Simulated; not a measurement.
# Ca2O10RbTa3Te, PBE: a self-consistent calculation at fixed positions

Program: an electronic-structure code (development build), plane waves with its own PAW datasets. The cell is a crystal's, with a point defect. It was generated, and needn't be a real material.

## Input

Lengths are in Å, energies in eV and positions fractional. Keys for the starting density, mixing and convergence are left out.

```yaml
crystal:
  lattice:
    - [4.037945, 0.011487, -0.009266]
    - [0.011487, 4.017127, -0.005978]
    - [-0.036138, -0.023315, 15.773957]
  atoms:
    - { symbol: Ca, position: [0.50466, 0.486883, 0.142278] }
    - { symbol: Ca, position: [0.505748, 0.512418, 0.855985] }
    - { symbol: O, position: [0.010303, 0.0029, 0.402746] }
    - { symbol: O, position: [0.998058, 0.00578, 0.594271] }
    - { symbol: O, position: [0.015307, 0.503174, 0.262188] }
    - { symbol: O, position: [0.498822, 0.984726, 0.258619] }
    - { symbol: O, position: [0.988836, 0.499344, 0.739991] }
    - { symbol: O, position: [0.499518, 0.978677, 0.737678] }
    - { symbol: O, position: [0.006281, 0.502089, 0.000356] }
    - { symbol: O, position: [0.501095, 0.996689, 0.996595] }
    - { symbol: O, position: [0.021372, 0.000392, 0.124369] }
    - { symbol: O, position: [0.017226, 0.996398, 0.87684] }
    - { symbol: Rb, position: [0.512047, 0.517009, 0.500157] }
    - { symbol: Ta, position: [0.008609, 0.999142, 0.999625] }
    - { symbol: Ta, position: [6.7e-05, 0.010731, 0.283477] }
    - { symbol: Ta, position: [0.015501, 0.985657, 0.720139] }
    - { symbol: Te, position: [0.463003, 0.63835, 0.302107] }
kpoints:
  mp_grid: { grid: [5, 5, 2], shift: [0.5, 0.5, 0.0] }
magnetization:
  spin_polarized: false
scf:
  occupations: { method: fermi_dirac }
  lower_state_search: "off"
hamiltonian:
  pseudopotentials: { kind: paw }
  xc: pbe
basis:
  ecutwfc: 420
```

## Result

- Free energy: -49357.2176 eV per cell, -2903.3657 eV per atom (its zero depends on the PAW datasets)
- Energy extrapolated to zero smearing: -49357.1520 eV per cell
- Valence electrons: 144
- k-points at the start of the run: 26
- Spin: not polarised

Electrons near each atom are the smooth valence density's integral over a sphere (radii in Å: Ca 1.40, O 0.95, Rb 1.40, Ta 1.40, Te 1.40). The spheres may overlap, only waves up to 11 Å⁻¹ are summed, and the values aren't ionic charges.

| Atom | Electrons |
|---|---|
| Ca 1 | 8.52 |
| Ca 2 | 8.26 |
| O 3 | 5.61 |
| O 4 | 5.55 |
| O 5 | 5.90 |
| O 6 | 6.29 |
| O 7 | 5.73 |
| O 8 | 5.73 |
| O 9 | 5.76 |
| O 10 | 5.75 |
| O 11 | 5.69 |
| O 12 | 5.70 |
| Rb 13 | 7.46 |
| Ta 14 | 11.91 |
| Ta 15 | 12.24 |
| Ta 16 | 11.44 |
| Te 17 | 16.17 |

Long-wave Fourier components of the smooth valence density, as its integral over the cell times exp(-iG·r), in electrons:

| h k l | d, Å | Re | Im |
|---|---|---|---|
| 0 0 1 | 15.774 | 14.9 | -14.6 |
| 0 0 2 | 7.887 | -24.3 | 9.44 |
| 0 0 3 | 5.258 | 21.6 | 7.27 |
| 1 0 0 | 4.038 | 15.5 | -4.95 |
| 0 1 0 | 4.017 | 19.2 | 10.9 |
| 0 0 4 | 3.943 | 28.2 | -11.4 |
| 1 0 -1 | 3.916 | 7.27 | -10.6 |
| 1 0 1 | 3.907 | 1.46 | 9.71 |
| 0 1 -1 | 3.896 | -2.61 | -9.94 |
| 0 1 1 | 3.890 | 9.22 | 3.91 |
| 1 0 -2 | 3.601 | 1.87 | 8.11 |
| 1 0 2 | 3.588 | 4.97 | -3.24 |
| 0 1 -2 | 3.584 | 6.59 | -3.40 |
| 0 1 2 | 3.575 | -5.02 | -11.0 |

This state isn't known to be the ground state.
